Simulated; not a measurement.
# Rh5Ta4La2, r2SCAN: a self-consistent calculation at fixed positions

Program: an electronic-structure code (development build), plane waves with its own PAW datasets. The cell is a known structure type with other elements put in, at an estimated volume. It was generated, and needn't be a real material.

## Input

Lengths are in Å, energies in eV and positions fractional. Keys for the starting density, mixing and convergence are left out.

```yaml
crystal:
  lattice:
    - [-6.059816, 0.0, 0.0]
    - [3.029908, 0.0, 6.231777]
    - [3.029908, 5.474162, 0.0]
  atoms:
    - { symbol: Rh, position: [0.25, 0.5, 0.5] }
    - { symbol: Rh, position: [0.75, 0.5, 0.5] }
    - { symbol: Ta, position: [0.4678, 0.259, 0.6766] }
    - { symbol: Ta, position: [0.7912, 0.259, 0.3234] }
    - { symbol: Ta, position: [0.5322, 0.741, 0.3234] }
    - { symbol: Ta, position: [0.2088, 0.741, 0.6766] }
    - { symbol: La, position: [0.14275, 0.2855, 0.0] }
    - { symbol: La, position: [0.85725, 0.7145, 0.0] }
    - { symbol: Rh, position: [0.0, 0.0, 0.5] }
    - { symbol: Rh, position: [0.5, 0.0, 0.5] }
    - { symbol: Rh, position: [0.5, 0.0, 0.0] }
kpoints:
  mp_grid: { grid: [4, 3, 4], shift: [0.0, 0.5, 0.0] }
magnetization:
  spin_polarized: false
scf:
  occupations: { method: fermi_dirac }
  lower_state_search: "off"
hamiltonian:
  pseudopotentials: { kind: paw }
  xc: r2scan
basis:
  ecutwfc: 500
```

## Result

- Free energy: -84380.9415 eV per cell, -7670.9947 eV per atom (its zero depends on the PAW datasets)
- Energy extrapolated to zero smearing: -84380.8152 eV per cell
- Valence electrons: 159
- k-points at the start of the run: 17
- Spin: not polarised

Electrons near each atom are the smooth valence density's integral over a sphere (radii in Å: Rh 1.40, Ta 1.40, La 1.40). The spheres may overlap, only waves up to 11 Å⁻¹ are summed, and the values aren't ionic charges.

| Atom | Electrons |
|---|---|
| Rh 1 | 17.17 |
| Rh 2 | 17.17 |
| Ta 3 | 11.87 |
| Ta 4 | 11.87 |
| Ta 5 | 11.87 |
| Ta 6 | 11.87 |
| La 7 | 8.21 |
| La 8 | 8.21 |
| Rh 9 | 16.87 |
| Rh 10 | 16.87 |
| Rh 11 | 16.92 |

Long-wave Fourier components of the smooth valence density, as its integral over the cell times exp(-iG·r), in electrons:

| h k l | d, Å | Re | Im |
|---|---|---|---|
| 0 1 0 | 6.232 | 8.92 | 0.00 |
| 0 0 1 | 5.474 | -46.8 | 0.00 |
| 1 0 0 | 4.879 | -19.4 | 0.00 |
| 1 0 -1 | 4.879 | -19.4 | 0.00 |
| 1 -1 0 | 4.879 | -19.4 | 0.00 |
| 1 -1 -1 | 4.879 | -19.4 | 0.00 |
| 0 1 1 | 4.113 | 11.3 | 0.00 |
| 0 1 -1 | 4.113 | 11.3 | 0.00 |
| 1 1 0 | 3.270 | -8.02 | 0.00 |
| 1 1 -1 | 3.270 | -8.02 | 0.00 |
| 1 -2 0 | 3.270 | -8.02 | 0.00 |
| 1 -2 -1 | 3.270 | -8.02 | 0.00 |
| 0 2 0 | 3.116 | 20.7 | 0.00 |
| 1 0 1 | 3.032 | 12.3 | 0.00 |

This state isn't known to be the ground state.
